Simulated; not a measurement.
# O10La3Re2, PBE: a self-consistent calculation at fixed positions

Program: an electronic-structure code (development build), plane waves with its own PAW datasets. The cell matches entry 1530887 of the Crystallography Open Database, at 1.029 times its volume per atom.

## Input

Lengths are in Å, energies in eV and positions fractional. Keys for the starting density, mixing and convergence are left out.

```yaml
crystal:
  lattice:
    - [3.98863719, 3.97096825, 0.0]
    - [3.98863719, -3.97096825, 0.0]
    - [3.08586537, 0.0, -6.48712639]
  atoms:
    - { symbol: O, position: [0.6754, 0.6754, 0.5267] }
    - { symbol: O, position: [0.3246, 0.3246, 0.4733] }
    - { symbol: O, position: [0.9037, 0.9037, 0.7189] }
    - { symbol: O, position: [0.0963, 0.0963, 0.2811] }
    - { symbol: La, position: [0.25651, 0.74349, 0.5] }
    - { symbol: La, position: [0.74349, 0.25651, 0.5] }
    - { symbol: O, position: [0.4013, 0.8717, 0.7878] }
    - { symbol: O, position: [0.1283, 0.5987, 0.2122] }
    - { symbol: O, position: [0.5987, 0.1283, 0.2122] }
    - { symbol: O, position: [0.8717, 0.4013, 0.7878] }
    - { symbol: La, position: [0.0, 0.0, 0.0] }
    - { symbol: Re, position: [0.63546, 0.63546, 0.82572] }
    - { symbol: Re, position: [0.36454, 0.36454, 0.17428] }
    - { symbol: O, position: [0.6455, 0.6455, 0.0978] }
    - { symbol: O, position: [0.3545, 0.3545, 0.9022] }
kpoints:
  mp_grid: { grid: [4, 4, 3], shift: [0.0, 0.0, 0.5] }
magnetization:
  spin_polarized: true
scf:
  occupations: { method: fermi_dirac }
hamiltonian:
  pseudopotentials: { kind: paw }
  xc: pbe
total_charge: 1
basis:
  ecutwfc: 420
```

## Result

- Free energy: -46186.7152 eV per cell, -3079.1143 eV per atom (its zero depends on the PAW datasets)
- Energy extrapolated to zero smearing: -46186.7075 eV per cell
- Valence electrons: 122
- k-points at the start of the run: 17
- Spin: collinear, with every site's spin moment under 0.01 μB

Electrons near each atom are the smooth valence density's integral over a sphere (radii in Å: O 0.95, La 1.40, Re 1.40). The spheres may overlap, only waves up to 11 Å⁻¹ are summed, and the values aren't ionic charges.

| Atom | Electrons |
|---|---|
| O 1 | 5.67 |
| O 2 | 5.67 |
| O 3 | 5.74 |
| O 4 | 5.74 |
| La 5 | 8.11 |
| La 6 | 8.11 |
| O 7 | 5.68 |
| O 8 | 5.68 |
| O 9 | 5.68 |
| O 10 | 5.68 |
| La 11 | 8.08 |
| Re 12 | 14.49 |
| Re 13 | 14.49 |
| O 14 | 5.67 |
| O 15 | 5.67 |

Long-wave Fourier components of the smooth valence density, as its integral over the cell times exp(-iG·r), in electrons:

| h k l | d, Å | Re | Im |
|---|---|---|---|
| 0 0 1 | 6.487 | 4.24 | 0.00 |
| 0 1 0 | 5.336 | -12.7 | 0.00 |
| 1 0 0 | 5.336 | -12.7 | 0.00 |
| 0 1 1 | 4.969 | -21.4 | 0.00 |
| 1 0 1 | 4.969 | -21.4 | 0.00 |
| 1 -1 0 | 3.971 | 25.2 | 0.00 |
| 1 1 1 | 3.951 | 19.2 | 0.00 |
| 1 1 0 | 3.602 | 5.62 | 0.00 |
| 0 1 -1 | 3.597 | 14.0 | 0.00 |
| 1 0 -1 | 3.597 | 14.0 | 0.00 |
| 1 -1 1 | 3.387 | 14.5 | 0.00 |
| 1 -1 -1 | 3.387 | 14.5 | 0.00 |
| 0 1 2 | 3.272 | -0.82 | 0.00 |
| 1 0 2 | 3.272 | -0.82 | 0.00 |

This state isn't known to be the ground state.
